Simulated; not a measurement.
# Ru4Th2, PBE: a self-consistent calculation at fixed positions

Program: an electronic-structure code (development build), plane waves with its own PAW datasets. The cell is a known structure type with other elements put in, then strained and with its atoms displaced. It was generated, and needn't be a real material.

## Input

Lengths are in Å, energies in eV and positions fractional. Keys for the starting density, mixing and convergence are left out.

```yaml
crystal:
  lattice:
    - [0.001646, 3.883884, 3.841023]
    - [3.848343, 0.022667, 3.820002]
    - [3.929647, 3.944168, -0.058637]
  atoms:
    - { symbol: Ru, position: [0.622549, 0.623611, 0.635031] }
    - { symbol: Ru, position: [0.122447, 0.630474, 0.625029] }
    - { symbol: Ru, position: [0.63109, 0.612076, 0.123227] }
    - { symbol: Ru, position: [0.622901, 0.132384, 0.612441] }
    - { symbol: Th, position: [0.995107, 0.018558, 0.996944] }
    - { symbol: Th, position: [0.249959, 0.238877, 0.253744] }
kpoints:
  mp_grid: { grid: [4, 4, 4], shift: [0.0, 0.5, 0.5] }
magnetization:
  spin_polarized: false
scf:
  occupations: { method: gaussian, width: 0.0318 }
  lower_state_search: "off"
hamiltonian:
  pseudopotentials: { kind: paw }
  xc: pbe
basis:
  ecutwfc: 420
```

## Result

- Free energy: -49983.6938 eV per cell, -8330.6156 eV per atom (its zero depends on the PAW datasets)
- Energy extrapolated to zero smearing: -49983.6910 eV per cell
- Valence electrons: 88
- k-points at the start of the run: 32
- Spin: not polarised

Electrons near each atom are the smooth valence density's integral over a sphere (radii in Å: Ru 1.40, Th 1.40). The spheres may overlap, only waves up to 11 Å⁻¹ are summed, and the values aren't ionic charges.

| Atom | Electrons |
|---|---|
| Ru 1 | 15.16 |
| Ru 2 | 15.17 |
| Ru 3 | 15.17 |
| Ru 4 | 15.18 |
| Th 5 | 8.67 |
| Th 6 | 8.66 |

Long-wave Fourier components of the smooth valence density, as its integral over the cell times exp(-iG·r), in electrons:

| h k l | d, Å | Re | Im |
|---|---|---|---|
| 0 0 1 | 4.561 | -11.1 | 10.9 |
| 1 1 1 | 4.470 | -10.1 | -12.4 |
| 1 0 0 | 4.468 | -10.6 | 11.3 |
| 0 1 0 | 4.436 | -11.3 | 9.14 |
| 1 0 1 | 3.902 | 0.65 | 0.51 |
| 0 1 1 | 3.887 | -2.54 | -0.89 |
| 1 1 0 | 3.859 | 1.39 | -0.93 |
| 1 1 2 | 2.783 | 6.30 | 1.20 |
| 1 0 -1 | 2.767 | 6.19 | 0.53 |
| 0 1 -1 | 2.757 | 6.20 | 0.69 |
| 2 1 1 | 2.731 | 6.00 | 0.92 |
| 1 -1 0 | 2.725 | 5.91 | -1.73 |
| 1 2 1 | 2.711 | 5.74 | 0.79 |
| 1 0 2 | 2.374 | 12.5 | 12.8 |

This state isn't known to be the ground state.
